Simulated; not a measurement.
# Sm2Bi2, PBE: a self-consistent calculation at fixed positions

Program: an electronic-structure code (development build), plane waves with its own PAW datasets. The cell matches entry 9008715 of the Crystallography Open Database, at 1.032 times its volume per atom.

## Input

Lengths are in Å, energies in eV and positions fractional. Keys for the starting density, mixing and convergence are left out.

```yaml
crystal:
  lattice:
    - [3.21496104, 3.21496104, 6.42992207]
    - [6.42992207, 3.21496104, 3.21496104]
    - [3.21496104, 6.42992207, 3.21496104]
  atoms:
    - { symbol: Sm, position: [0.0, 0.0, 0.0], spin: 5.0 }
    - { symbol: Sm, position: [0.5, 0.5, 0.5], spin: -5.0 }
    - { symbol: Bi, position: [0.25, 0.25, 0.25], spin: 0.0 }
    - { symbol: Bi, position: [0.75, 0.75, 0.75], spin: 0.0 }
kpoints:
  mp_grid: { grid: [5, 5, 5], shift: [0.0, 0.0, 0.0] }
magnetization:
  spin_polarized: true
scf:
  occupations: { method: fermi_dirac }
hamiltonian:
  pseudopotentials: { kind: paw }
  xc: pbe
basis:
  ecutwfc: 420
```

## Result

- Free energy: -41285.4841 eV per cell, -10321.3710 eV per atom (its zero depends on the PAW datasets)
- Energy extrapolated to zero smearing: -41285.2403 eV per cell
- Valence electrons: 62
- k-points at the start of the run: 63 (the crystal's symmetry wasn't imposed)
- Spin: collinear
- Total spin moment of the cell: about 0.0 μB

Electrons near each atom are the smooth valence density's integral over a sphere (radii in Å: Sm 1.40, Bi 1.40). The spheres may overlap, only waves up to 11 Å⁻¹ are summed, and the values aren't ionic charges. The spin moments are the program's own, from other spheres that don't overlap.

| Atom | Electrons | Spin moment, μB |
|---|---|---|
| Sm 1 | 13.72 | 5.58 |
| Sm 2 | 13.72 | -5.58 |
| Bi 3 | 13.03 | 0.00 |
| Bi 4 | 13.03 | 0.00 |

Long-wave Fourier components of the smooth valence density, as its integral over the cell times exp(-iG·r), in electrons:

| h k l | d, Å | Re | Im |
|---|---|---|---|
| 2 2 2 | 3.712 | 1.34 | 0.00 |
| 0 1 1 | 3.712 | 1.34 | 0.00 |
| 1 0 1 | 3.712 | 1.34 | 0.00 |
| 1 1 0 | 3.712 | 1.33 | 0.00 |
| 1 1 2 | 3.215 | 35.5 | 0.00 |
| 2 1 1 | 3.215 | 35.5 | 0.00 |
| 1 2 1 | 3.215 | 35.5 | 0.00 |
| 3 3 2 | 2.273 | 23.5 | 0.00 |
| 2 3 3 | 2.273 | 23.5 | 0.00 |
| 3 2 3 | 2.273 | 23.5 | 0.00 |
| 0 1 -1 | 2.273 | 23.5 | 0.00 |
| 1 -1 0 | 2.273 | 23.5 | 0.00 |
| 1 0 -1 | 2.273 | 23.5 | 0.00 |
| 3 3 4 | 1.939 | 1.77 | 0.00 |

This state isn't known to be the ground state. An open f shell has many self-consistent states, and a run often ends in a higher one.
